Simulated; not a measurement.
# O8RhW2Li2, r2SCAN: a self-consistent calculation at fixed positions

Program: an electronic-structure code (development build), plane waves with its own PAW datasets. The cell is a known structure type with other elements put in, then strained and with its atoms displaced. It was generated, and needn't be a real material.

## Input

Lengths are in Å, energies in eV and positions fractional. Keys for the starting density, mixing and convergence are left out.

```yaml
crystal:
  lattice:
    - [5.043706, -0.056608, 0.009173]
    - [2.426433, 5.284936, 0.036824]
    - [-0.169005, 2.356932, 5.609733]
  atoms:
    - { symbol: O, position: [0.003818, 0.227511, 0.933863] }
    - { symbol: O, position: [0.970416, 0.763249, 0.076561] }
    - { symbol: Rh, position: [0.50877, 0.008447, 0.985723] }
    - { symbol: W, position: [0.764205, 0.536682, 0.663879] }
    - { symbol: W, position: [0.265115, 0.462538, 0.324407] }
    - { symbol: O, position: [0.593507, 0.221301, 0.668929] }
    - { symbol: O, position: [0.43717, 0.730645, 0.337765] }
    - { symbol: O, position: [0.978666, 0.713515, 0.524776] }
    - { symbol: O, position: [0.036722, 0.295241, 0.442619] }
    - { symbol: O, position: [0.49136, 0.764835, 0.81397] }
    - { symbol: O, position: [0.530548, 0.245563, 0.204465] }
    - { symbol: Li, position: [0.996584, 0.075018, 0.243173] }
    - { symbol: Li, position: [0.992617, 0.914111, 0.738926] }
kpoints:
  mp_grid: { grid: [4, 4, 3], shift: [0.0, 0.5, 0.5] }
magnetization:
  spin_polarized: false
scf:
  occupations: { method: gaussian, width: 0.0731 }
  lower_state_search: "off"
hamiltonian:
  pseudopotentials: { kind: paw }
  xc: r2scan
basis:
  ecutwfc: 500
```

## Result

- Free energy: -32172.4805 eV per cell, -2474.8062 eV per atom (its zero depends on the PAW datasets)
- Energy extrapolated to zero smearing: -32172.4692 eV per cell
- Valence electrons: 99
- k-points at the start of the run: 24
- Spin: not polarised

Electrons near each atom are the smooth valence density's integral over a sphere (radii in Å: O 0.95, Rh 1.40, W 1.40, Li 1.40). The spheres may overlap, only waves up to 11 Å⁻¹ are summed, and the values aren't ionic charges.

| Atom | Electrons |
|---|---|
| O 1 | 5.74 |
| O 2 | 5.76 |
| Rh 3 | 16.06 |
| W 4 | 12.87 |
| W 5 | 13.29 |
| O 6 | 5.66 |
| O 7 | 5.69 |
| O 8 | 5.79 |
| O 9 | 5.79 |
| O 10 | 5.64 |
| O 11 | 5.75 |
| Li 12 | 3.51 |
| Li 13 | 3.27 |

Long-wave Fourier components of the smooth valence density, as its integral over the cell times exp(-iG·r), in electrons:

| h k l | d, Å | Re | Im |
|---|---|---|---|
| 0 0 1 | 5.596 | 1.22 | -0.62 |
| 0 1 0 | 4.885 | -2.73 | -0.52 |
| 0 1 1 | 4.708 | 21.7 | 2.60 |
| 1 0 0 | 4.514 | -7.90 | 2.91 |
| 1 1 0 | 4.446 | -12.9 | 2.61 |
| 1 0 -1 | 3.917 | 6.81 | 1.60 |
| 1 1 1 | 3.790 | 8.17 | -2.42 |
| 1 1 -1 | 3.237 | -21.8 | 2.78 |
| 1 0 1 | 3.213 | -26.6 | 0.49 |
| 0 1 -1 | 3.122 | 24.7 | -3.91 |
| 0 1 2 | 2.986 | 13.4 | 1.79 |
| 1 -1 -1 | 2.902 | -17.9 | 4.56 |
| 1 2 1 | 2.815 | -23.7 | -0.58 |
| 0 0 2 | 2.798 | 1.17 | 2.95 |

This state isn't known to be the ground state.
